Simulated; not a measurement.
# F8Ir4Co4, r2SCAN: a self-consistent calculation at fixed positions

Program: an electronic-structure code (development build), plane waves with its own PAW datasets. The cell is a known structure type with other elements put in, then strained and with its atoms displaced. It was generated, and needn't be a real material.

## Input

Lengths are in Å, energies in eV and positions fractional. Keys for the starting density, mixing and convergence are left out.

```yaml
crystal:
  lattice:
    - [6.498573, 0.006506, -0.061208]
    - [0.00502, 4.979438, -0.010743]
    - [-2.937931, -0.014772, 5.594928]
  atoms:
    - { symbol: F, position: [0.170703, 0.769921, 0.094739] }
    - { symbol: F, position: [0.817071, 0.252334, 0.411701] }
    - { symbol: F, position: [0.823367, 0.244376, 0.918166] }
    - { symbol: F, position: [0.174365, 0.750873, 0.587157] }
    - { symbol: F, position: [0.73135, 0.734799, 0.640241] }
    - { symbol: F, position: [0.295458, 0.252821, 0.871752] }
    - { symbol: F, position: [0.271178, 0.252911, 0.369983] }
    - { symbol: F, position: [0.723478, 0.766855, 0.129149] }
    - { symbol: Ir, position: [0.500983, 0.466482, 0.205754] }
    - { symbol: Ir, position: [0.509942, 0.974662, 0.30528] }
    - { symbol: Ir, position: [0.509118, 0.510784, 0.806486] }
    - { symbol: Ir, position: [0.488208, 0.015478, 0.703394] }
    - { symbol: Co, position: [0.369579, 0.63617, 0.432674] }
    - { symbol: Co, position: [0.607889, 0.156462, 0.054381] }
    - { symbol: Co, position: [0.61775, 0.361199, 0.560163] }
    - { symbol: Co, position: [0.386767, 0.861164, 0.932695] }
kpoints:
  mp_grid: { grid: [3, 4, 3], shift: [0.5, 0.0, 0.0] }
magnetization:
  spin_polarized: false
scf:
  occupations: { method: gaussian, width: 0.0447 }
  lower_state_search: "off"
hamiltonian:
  pseudopotentials: { kind: paw }
  xc: r2scan
basis:
  ecutwfc: 500
```

## Result

- Free energy: -74761.9607 eV per cell, -4672.6225 eV per atom (its zero depends on the PAW datasets)
- Energy extrapolated to zero smearing: -74761.9501 eV per cell
- Valence electrons: 192
- k-points at the start of the run: 19
- Spin: not polarised

Electrons near each atom are the smooth valence density's integral over a sphere (radii in Å: F 0.96, Ir 1.40, Co 1.39). The spheres may overlap, only waves up to 11 Å⁻¹ are summed, and the values aren't ionic charges.

| Atom | Electrons |
|---|---|
| F 1 | 6.71 |
| F 2 | 6.76 |
| F 3 | 6.74 |
| F 4 | 6.75 |
| F 5 | 6.78 |
| F 6 | 6.87 |
| F 7 | 6.79 |
| F 8 | 6.79 |
| Ir 9 | 17.10 |
| Ir 10 | 16.76 |
| Ir 11 | 16.98 |
| Ir 12 | 17.04 |
| Co 13 | 18.62 |
| Co 14 | 19.50 |
| Co 15 | 18.94 |
| Co 16 | 19.08 |

Long-wave Fourier components of the smooth valence density, as its integral over the cell times exp(-iG·r), in electrons:

| h k l | d, Å | Re | Im |
|---|---|---|---|
| 1 0 0 | 5.725 | -96.0 | -0.04 |
| 0 0 1 | 5.567 | 0.47 | 0.15 |
| 1 0 -1 | 5.498 | -1.87 | 2.70 |
| 0 1 0 | 4.979 | -0.63 | -2.28 |
| 1 -1 0 | 3.758 | -25.9 | -5.44 |
| 1 1 0 | 3.757 | 26.8 | 2.28 |
| 0 1 -1 | 3.719 | 19.6 | -2.34 |
| 0 1 1 | 3.704 | 18.3 | -0.87 |
| 1 1 -1 | 3.698 | -20.9 | 2.05 |
| 1 -1 -1 | 3.683 | -19.1 | -1.52 |
| 1 0 1 | 3.288 | -2.48 | 0.26 |
| 2 0 -1 | 3.246 | 7.67 | -0.52 |
| 1 0 -2 | 3.159 | -16.0 | 4.92 |
| 2 0 0 | 2.863 | 11.6 | -0.10 |

This state isn't known to be the ground state.
